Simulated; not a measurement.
# Ce2Os4Bi2O6Al2, PBE: a self-consistent calculation at fixed positions

Program: an electronic-structure code (development build), plane waves with its own PAW datasets. The cell is a stack of two films. It was generated, and needn't be a real material.

## Input

Lengths are in Å, energies in eV and positions fractional. Keys for the starting density, mixing and convergence are left out.

```yaml
crystal:
  lattice:
    - [5.512524, -0.016621, 0.006179]
    - [2.770654, -4.71197, -0.029107]
    - [0.011034, 0.066393, 9.868082]
  atoms:
    - { symbol: Ce, position: [0.26158, 0.257972, 0.264292] }
    - { symbol: Ce, position: [0.625653, 0.53619, 0.349334] }
    - { symbol: Os, position: [0.768776, 0.725272, 0.091925] }
    - { symbol: Os, position: [0.789212, 0.247991, 0.09213] }
    - { symbol: Os, position: [0.959582, 0.928457, 0.320938] }
    - { symbol: Os, position: [0.297933, 0.751693, 0.070063] }
    - { symbol: Bi, position: [0.329074, 0.132833, 0.808708] }
    - { symbol: Bi, position: [0.024922, 0.718729, 0.614167] }
    - { symbol: O, position: [0.827685, 0.621017, 0.761824] }
    - { symbol: O, position: [0.85734, 0.102772, 0.760221] }
    - { symbol: O, position: [0.320297, 0.599763, 0.760494] }
    - { symbol: O, position: [0.462955, 0.803628, 0.53104] }
    - { symbol: O, position: [0.536726, 0.251438, 0.524528] }
    - { symbol: O, position: [0.032275, 0.282553, 0.525882] }
    - { symbol: Al, position: [0.651526, 0.449209, 0.661851] }
    - { symbol: Al, position: [0.980709, 0.831206, 0.892833] }
kpoints:
  mp_grid: { grid: [4, 4, 2], shift: [0.5, 0.0, 0.5] }
magnetization:
  spin_polarized: false
scf:
  occupations: { method: fermi_dirac }
  lower_state_search: "off"
hamiltonian:
  pseudopotentials: { kind: paw }
  xc: pbe
basis:
  ecutwfc: 420
```

## Result

- Free energy: -87958.2942 eV per cell, -5497.3934 eV per atom (its zero depends on the PAW datasets)
- Energy extrapolated to zero smearing: -87958.1077 eV per cell
- Valence electrons: 160
- k-points at the start of the run: 16
- Spin: not polarised

Electrons near each atom are the smooth valence density's integral over a sphere (radii in Å: Ce 1.40, Os 1.40, Bi 1.40, O 0.95, Al 1.40). The spheres may overlap, only waves up to 11 Å⁻¹ are summed, and the values aren't ionic charges.

| Atom | Electrons |
|---|---|
| Ce 1 | 9.35 |
| Ce 2 | 9.60 |
| Os 3 | 14.85 |
| Os 4 | 14.80 |
| Os 5 | 14.64 |
| Os 6 | 14.83 |
| Bi 7 | 12.47 |
| Bi 8 | 13.00 |
| O 9 | 5.74 |
| O 10 | 5.75 |
| O 11 | 5.80 |
| O 12 | 5.58 |
| O 13 | 5.54 |
| O 14 | 5.50 |
| Al 15 | 3.18 |
| Al 16 | 3.02 |

Long-wave Fourier components of the smooth valence density, as its integral over the cell times exp(-iG·r), in electrons:

| h k l | d, Å | Re | Im |
|---|---|---|---|
| 0 0 1 | 9.867 | 4.21 | -9.83 |
| 0 0 2 | 4.934 | -7.74 | -21.1 |
| 1 1 0 | 4.769 | 11.6 | 1.18 |
| 1 0 0 | 4.743 | 11.5 | 6.46 |
| 0 1 0 | 4.703 | 2.91 | 13.3 |
| 1 1 -1 | 4.302 | 8.91 | 4.78 |
| 1 0 1 | 4.290 | 8.14 | 2.62 |
| 1 1 1 | 4.285 | -3.62 | -21.3 |
| 0 1 -1 | 4.268 | 1.31 | 6.20 |
| 1 0 -1 | 4.260 | -17.1 | 6.31 |
| 0 1 1 | 4.223 | 3.61 | 2.62 |
| 1 1 -2 | 3.437 | 4.75 | -5.37 |
| 1 0 2 | 3.434 | 1.45 | -0.31 |
| 0 1 -2 | 3.428 | -19.0 | -1.95 |

This state isn't known to be the ground state.
